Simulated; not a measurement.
# C2NOH4F, a composed functional: a self-consistent calculation at fixed positions

Program: an electronic-structure code (development build), plane waves with its own PAW datasets. The system is an isolated atom, molecule or cluster in a periodic box.

## Input

Lengths are in Å, energies in eV and positions fractional. Keys for the starting density, mixing and convergence are left out.

```yaml
crystal:
  lattice:
    - [10.943441, 0.0, 0.0]
    - [0.0, 9.609987, 0.0]
    - [0.0, 0.0, 10.051931]
  atoms:
    - { symbol: C, position: [0.535578539, 0.567646801, 0.4078768] }
    - { symbol: C, position: [0.562085525, 0.509189764, 0.527217077] }
    - { symbol: "N", position: [0.462764386, 0.437387003, 0.59800923] }
    - { symbol: O, position: [0.379955226, 0.531331004, 0.639455721] }
    - { symbol: H, position: [0.610557141, 0.622875019, 0.360544279] }
    - { symbol: H, position: [0.448596446, 0.555554079, 0.363874198] }
    - { symbol: F, position: [0.668827559, 0.52791508, 0.580836511] }
    - { symbol: H, position: [0.422968407, 0.377124981, 0.530620989] }
    - { symbol: H, position: [0.331172441, 0.55991473, 0.567587087] }
kpoints:
  mp_grid: { grid: [1, 1, 1], shift: [0, 0, 0] }
magnetization:
  spin_polarized: false
scf:
  occupations: { method: fermi_dirac }
hamiltonian:
  pseudopotentials: { kind: paw }
  xc:
    exchange: pbe
    correlation: pbe
    exx: { coeff: 0.296, omega: 0.294 }
basis:
  ecutwfc: 420
```

## Result

- Free energy: -2320.8754 eV per cell, -257.8750 eV per atom (its zero depends on the PAW datasets)
- Valence electrons: 30
- k-points at the start of the run: 1
- Spin: not polarised

Electrons near each atom are the smooth valence density's integral over a sphere (radii in Å: C 1.06, N 1.02, O 0.95, H 0.66, F 0.96). The spheres may overlap, only waves up to 11 Å⁻¹ are summed, and the values aren't ionic charges.

| Atom | Electrons |
|---|---|
| C 1 | 4.61 |
| C 2 | 5.16 |
| N 3 | 5.70 |
| O 4 | 6.09 |
| H 5 | 0.87 |
| H 6 | 0.91 |
| F 7 | 6.91 |
| H 8 | 1.03 |
| H 9 | 1.14 |

Long-wave Fourier components of the smooth valence density, as its integral over the cell times exp(-iG·r), in electrons:

| h k l | d, Å | Re | Im |
|---|---|---|---|
| 1 0 0 | 10.943 | -22.6 | 2.30 |
| 0 0 1 | 10.052 | -23.4 | 8.51 |
| 0 1 0 | 9.610 | -27.2 | 2.93 |
| 1 0 1 | 7.403 | 19.3 | -8.27 |
| 1 0 -1 | 7.403 | 15.9 | 2.32 |
| 1 1 0 | 7.221 | 18.9 | -3.94 |
| 1 -1 0 | 7.221 | 21.7 | -0.52 |
| 0 1 1 | 6.946 | 22.3 | -10.3 |
| 0 1 -1 | 6.946 | 20.1 | 6.13 |
| 1 1 1 | 5.865 | -17.4 | 9.42 |
| 1 1 -1 | 5.865 | -11.7 | -1.35 |
| 1 -1 1 | 5.865 | -17.0 | 6.58 |
| 1 -1 -1 | 5.865 | -17.2 | -3.06 |
| 2 0 0 | 5.472 | 7.35 | -0.81 |

This state isn't known to be the ground state.
